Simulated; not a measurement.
# Ni3Se4, a composed functional: a self-consistent calculation at fixed positions

Program: an electronic-structure code (development build), plane waves with its own PAW datasets. The cell is strained, with displaced atoms. It was generated, and needn't be a real material.

## Input

Lengths are in Å, energies in eV and positions fractional. Keys for the starting density, mixing and convergence are left out.

```yaml
crystal:
  lattice:
    - [-0.086233, 3.475108, -0.021463]
    - [6.307737, -0.146926, -0.071275]
    - [-3.132175, 1.841777, -5.084054]
  atoms:
    - { symbol: Ni, position: [0.998945, 0.93581, 0.966225] }
    - { symbol: Ni, position: [0.281594, 0.709388, 0.431909] }
    - { symbol: Ni, position: [0.758934, 0.195628, 0.530279] }
    - { symbol: Se, position: [0.14033, 0.206171, 0.737946] }
    - { symbol: Se, position: [0.840078, 0.793382, 0.273153] }
    - { symbol: Se, position: [0.686866, 0.705264, 0.760101] }
    - { symbol: Se, position: [0.355692, 0.286546, 0.229623] }
kpoints:
  mp_grid: { grid: [4, 2, 2], shift: [0, 0, 0] }
magnetization:
  spin_polarized: false
scf:
  occupations: { method: fermi_dirac }
hamiltonian:
  pseudopotentials: { kind: paw }
  xc:
    exchange: pbe
    correlation: pbe
    exx: { coeff: 0.158, omega: 0.252 }
basis:
  ecutwfc: 420
```

## Result

The hybrid ran on the mesh above. Its free energy and density were then corrected to a 6×4×4 mesh, by adding the change that a PBE run showed between the two meshes.

- Free energy: -39394.3320 eV per cell, -5627.7617 eV per atom (its zero depends on the PAW datasets)
- Valence electrons: 118
- k-points at the start of the run: 12
- Spin: not polarised

Electrons near each atom are the smooth valence density's integral over a sphere (radii in Å: Ni 1.38, Se 1.40). The spheres may overlap, only waves up to 11 Å⁻¹ are summed, and the values aren't ionic charges.

| Atom | Electrons |
|---|---|
| Ni 1 | 18.27 |
| Ni 2 | 18.25 |
| Ni 3 | 18.35 |
| Se 4 | 15.37 |
| Se 5 | 15.51 |
| Se 6 | 15.48 |
| Se 7 | 15.02 |

Long-wave Fourier components of the smooth valence density, as its integral over the cell times exp(-iG·r), in electrons:

| h k l | d, Å | Re | Im |
|---|---|---|---|
| 0 1 0 | 5.422 | 16.9 | 6.65 |
| 0 1 -1 | 5.305 | 3.63 | -0.10 |
| 0 0 1 | 5.108 | -15.2 | -0.05 |
| 1 0 1 | 3.300 | 3.40 | 5.76 |
| 1 0 0 | 3.274 | 14.1 | 2.72 |
| 0 2 -1 | 3.150 | 12.1 | 19.1 |
| 1 -1 1 | 3.105 | 25.1 | -10.3 |
| 0 1 1 | 3.027 | 16.4 | 8.94 |
| 1 1 0 | 2.981 | 10.5 | 10.9 |
| 0 1 -2 | 2.965 | 38.4 | 0.30 |
| 0 2 0 | 2.711 | -47.2 | -6.12 |
| 1 -1 0 | 2.654 | 26.1 | 3.74 |
| 1 -1 2 | 2.653 | -44.4 | 6.43 |
| 0 2 -2 | 2.652 | 27.7 | -0.88 |

This state isn't known to be the ground state.
